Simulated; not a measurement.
# YTaBa2O6, PBE: a self-consistent calculation at fixed positions

Program: an electronic-structure code (development build), plane waves with its own PAW datasets. The cell matches entry 7117503 of the Crystallography Open Database, at 0.982 times its volume per atom.

## Input

Lengths are in Å, energies in eV and positions fractional. Keys for the starting density, mixing and convergence are left out.

```yaml
crystal:
  lattice:
    - [0.0, 4.188452, 4.188452]
    - [4.188452, 0.0, 4.188452]
    - [4.188452, 4.188452, 0.0]
  atoms:
    - { symbol: "Y", position: [0.0, 0.0, 0.0] }
    - { symbol: Ta, position: [0.5, 0.5, 0.5] }
    - { symbol: Ba, position: [0.25, 0.25, 0.25] }
    - { symbol: Ba, position: [0.75, 0.75, 0.75] }
    - { symbol: O, position: [0.74, 0.26, 0.26] }
    - { symbol: O, position: [0.26, 0.74, 0.26] }
    - { symbol: O, position: [0.26, 0.74, 0.74] }
    - { symbol: O, position: [0.74, 0.26, 0.74] }
    - { symbol: O, position: [0.26, 0.26, 0.74] }
    - { symbol: O, position: [0.74, 0.74, 0.26] }
kpoints:
  mp_grid: { grid: [4, 4, 4], shift: [0.0, 0.0, 0.0] }
magnetization:
  spin_polarized: false
scf:
  occupations: { method: gaussian, width: 0.1093 }
  lower_state_search: "off"
hamiltonian:
  pseudopotentials: { kind: paw }
  xc: pbe
basis:
  ecutwfc: 420
```

## Result

- Free energy: -29101.3137 eV per cell, -2910.1314 eV per atom (its zero depends on the PAW datasets)
- Energy extrapolated to zero smearing: -29101.3137 eV per cell
- Valence electrons: 80
- k-points at the start of the run: 8
- Spin: not polarised

Electrons near each atom are the smooth valence density's integral over a sphere (radii in Å: Y 1.40, Ta 1.40, Ba 1.40, O 0.95). The spheres may overlap, only waves up to 11 Å⁻¹ are summed, and the values aren't ionic charges.

| Atom | Electrons |
|---|---|
| Y 1 | 9.37 |
| Ta 2 | 11.79 |
| Ba 3 | 7.38 |
| Ba 4 | 7.38 |
| O 5 | 5.74 |
| O 6 | 5.74 |
| O 7 | 5.74 |
| O 8 | 5.74 |
| O 9 | 5.74 |
| O 10 | 5.74 |

Long-wave Fourier components of the smooth valence density, as its integral over the cell times exp(-iG·r), in electrons:

| h k l | d, Å | Re | Im |
|---|---|---|---|
| 0 0 1 | 4.836 | -3.65 | 0.00 |
| 0 1 0 | 4.836 | -3.65 | 0.00 |
| 1 0 0 | 4.836 | -3.65 | 0.00 |
| 1 1 1 | 4.836 | -3.65 | 0.00 |
| 0 1 1 | 4.189 | 15.5 | 0.00 |
| 1 0 1 | 4.189 | 15.5 | 0.00 |
| 1 1 0 | 4.189 | 15.5 | 0.00 |
| 0 1 -1 | 2.962 | 9.36 | 0.00 |
| 1 0 -1 | 2.962 | 9.36 | 0.00 |
| 1 1 2 | 2.962 | 9.36 | 0.00 |
| 1 2 1 | 2.962 | 9.36 | 0.00 |
| 1 -1 0 | 2.962 | 9.36 | 0.00 |
| 2 1 1 | 2.962 | 9.36 | 0.00 |
| 0 1 2 | 2.526 | -0.37 | 0.00 |

This state isn't known to be the ground state.
